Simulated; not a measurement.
# Mg2Lu4Si4, r2SCAN: a self-consistent calculation at fixed positions

Program: an electronic-structure code (development build), plane waves with its own PAW datasets. The cell is a known structure type with other elements put in, then strained and with its atoms displaced. It was generated, and needn't be a real material.

## Input

Lengths are in Å, energies in eV and positions fractional. Keys for the starting density, mixing and convergence are left out.

```yaml
crystal:
  lattice:
    - [7.221552, 0.225372, -0.126093]
    - [0.225372, 6.83405, -0.088037]
    - [-0.074023, -0.051683, 4.018943]
  atoms:
    - { symbol: Mg, position: [0.977474, 0.968672, 0.997465] }
    - { symbol: Mg, position: [0.479539, 0.525183, 0.997679] }
    - { symbol: Lu, position: [0.185242, 0.675015, 0.516305] }
    - { symbol: Lu, position: [0.337664, 0.158636, 0.507516] }
    - { symbol: Lu, position: [0.802977, 0.337063, 0.510553] }
    - { symbol: Lu, position: [0.674439, 0.801449, 0.483853] }
    - { symbol: Si, position: [0.379386, 0.891718, 0.998209] }
    - { symbol: Si, position: [0.141528, 0.389853, 0.966669] }
    - { symbol: Si, position: [0.627878, 0.107012, 0.00372] }
    - { symbol: Si, position: [0.886325, 0.627575, 0.977119] }
kpoints:
  mp_grid: { grid: [3, 3, 5], shift: [0.0, 0.5, 0.0] }
magnetization:
  spin_polarized: false
scf:
  occupations: { method: methfessel_paxton, width: 0.1089 }
  lower_state_search: "off"
hamiltonian:
  pseudopotentials: { kind: paw }
  xc: r2scan
basis:
  ecutwfc: 500
```

## Result

- Free energy: -65389.6279 eV per cell, -6538.9628 eV per atom (its zero depends on the PAW datasets)
- Energy extrapolated to zero smearing: -65389.6277 eV per cell
- Valence electrons: 136
- k-points at the start of the run: 23
- Spin: not polarised

Electrons near each atom are the smooth valence density's integral over a sphere (radii in Å: Mg 1.40, Lu 1.40, Si 1.40). The spheres may overlap, only waves up to 11 Å⁻¹ are summed, and the values aren't ionic charges.

| Atom | Electrons |
|---|---|
| Mg 1 | 9.10 |
| Mg 2 | 9.13 |
| Lu 3 | 22.98 |
| Lu 4 | 22.98 |
| Lu 5 | 22.87 |
| Lu 6 | 23.02 |
| Si 7 | 3.65 |
| Si 8 | 3.51 |
| Si 9 | 3.55 |
| Si 10 | 3.65 |

Long-wave Fourier components of the smooth valence density, as its integral over the cell times exp(-iG·r), in electrons:

| h k l | d, Å | Re | Im |
|---|---|---|---|
| 1 0 0 | 7.207 | -6.11 | 1.29 |
| 0 1 0 | 6.822 | -2.35 | 6.88 |
| 1 1 0 | 5.119 | -4.49 | -0.34 |
| 1 -1 0 | 4.805 | -6.30 | -4.98 |
| 0 0 1 | 4.016 | -55.1 | 3.26 |
| 2 0 0 | 3.603 | -32.7 | 3.57 |
| 1 0 -1 | 3.561 | 1.55 | -3.26 |
| 0 1 -1 | 3.498 | 0.36 | 2.33 |
| 1 0 1 | 3.458 | 7.88 | 0.78 |
| 0 1 1 | 3.425 | 4.03 | -1.82 |
| 0 2 0 | 3.411 | -26.5 | -3.77 |
| 2 1 0 | 3.273 | 49.3 | 5.44 |
| 1 1 -1 | 3.227 | 24.8 | 3.16 |
| 1 2 0 | 3.162 | -45.2 | 3.20 |

This state isn't known to be the ground state.
